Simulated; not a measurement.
# SiAg2S4Ba, PBE: a self-consistent calculation at fixed positions

Program: an electronic-structure code (development build), plane waves with its own PAW datasets. The cell is a known structure type with other elements put in, then strained and with its atoms displaced. It was generated, and needn't be a real material.

## Input

Lengths are in Å, energies in eV and positions fractional. Keys for the starting density, mixing and convergence are left out.

```yaml
crystal:
  lattice:
    - [-3.268655, 3.160616, 3.93528]
    - [3.34805, -3.235235, 4.066452]
    - [3.506808, 3.473388, -3.998832]
  atoms:
    - { symbol: Si, position: [0.523565, 0.501889, 9.4e-05] }
    - { symbol: Ag, position: [0.748772, 0.257137, 0.502882] }
    - { symbol: Ag, position: [0.257887, 0.744973, 0.484239] }
    - { symbol: S, position: [0.521881, 0.539944, 0.376503] }
    - { symbol: S, position: [0.468349, 0.857233, 0.000259] }
    - { symbol: S, position: [0.160153, 0.139677, 0.620375] }
    - { symbol: S, position: [0.856729, 0.478288, 0.005881] }
    - { symbol: Ba, position: [0.977816, 0.978759, 0.977635] }
kpoints:
  mp_grid: { grid: [4, 4, 4], shift: [0.0, 0.5, 0.0] }
magnetization:
  spin_polarized: false
scf:
  occupations: { method: fermi_dirac }
  lower_state_search: "off"
hamiltonian:
  pseudopotentials: { kind: paw }
  xc: pbe
basis:
  ecutwfc: 420
```

## Result

- Free energy: -25381.1807 eV per cell, -3172.6476 eV per atom (its zero depends on the PAW datasets)
- Energy extrapolated to zero smearing: -25381.1805 eV per cell
- Valence electrons: 76
- k-points at the start of the run: 32
- Spin: not polarised

Electrons near each atom are the smooth valence density's integral over a sphere (radii in Å: Si 1.40, Ag 1.40, S 1.32, Ba 1.40). The spheres may overlap, only waves up to 11 Å⁻¹ are summed, and the values aren't ionic charges.

| Atom | Electrons |
|---|---|
| Si 1 | 3.72 |
| Ag 2 | 18.01 |
| Ag 3 | 18.17 |
| S 4 | 5.46 |
| S 5 | 5.38 |
| S 6 | 5.36 |
| S 7 | 5.57 |
| Ba 8 | 7.36 |

Long-wave Fourier components of the smooth valence density, as its integral over the cell times exp(-iG·r), in electrons:

| h k l | d, Å | Re | Im |
|---|---|---|---|
| 0 1 0 | 5.253 | -0.36 | 1.52 |
| 0 1 -1 | 5.151 | -0.39 | -0.52 |
| 1 0 -1 | 5.146 | 3.51 | 0.45 |
| 1 0 0 | 5.051 | -0.64 | 0.73 |
| 0 0 1 | 4.935 | -21.0 | -0.63 |
| 1 -1 0 | 4.598 | -21.1 | -0.08 |
| 1 1 -1 | 4.000 | -29.4 | 2.60 |
| 1 -1 -1 | 3.420 | 22.9 | -2.42 |
| 1 -1 1 | 3.310 | 23.7 | 1.04 |
| 1 1 0 | 3.108 | 29.4 | -8.63 |
| 1 1 -2 | 3.107 | 29.3 | -11.7 |
| 0 2 -1 | 3.060 | 29.8 | 7.47 |
| 2 0 -1 | 2.977 | 28.6 | 6.37 |
| 0 1 1 | 2.925 | 6.07 | 6.60 |

This state isn't known to be the ground state.
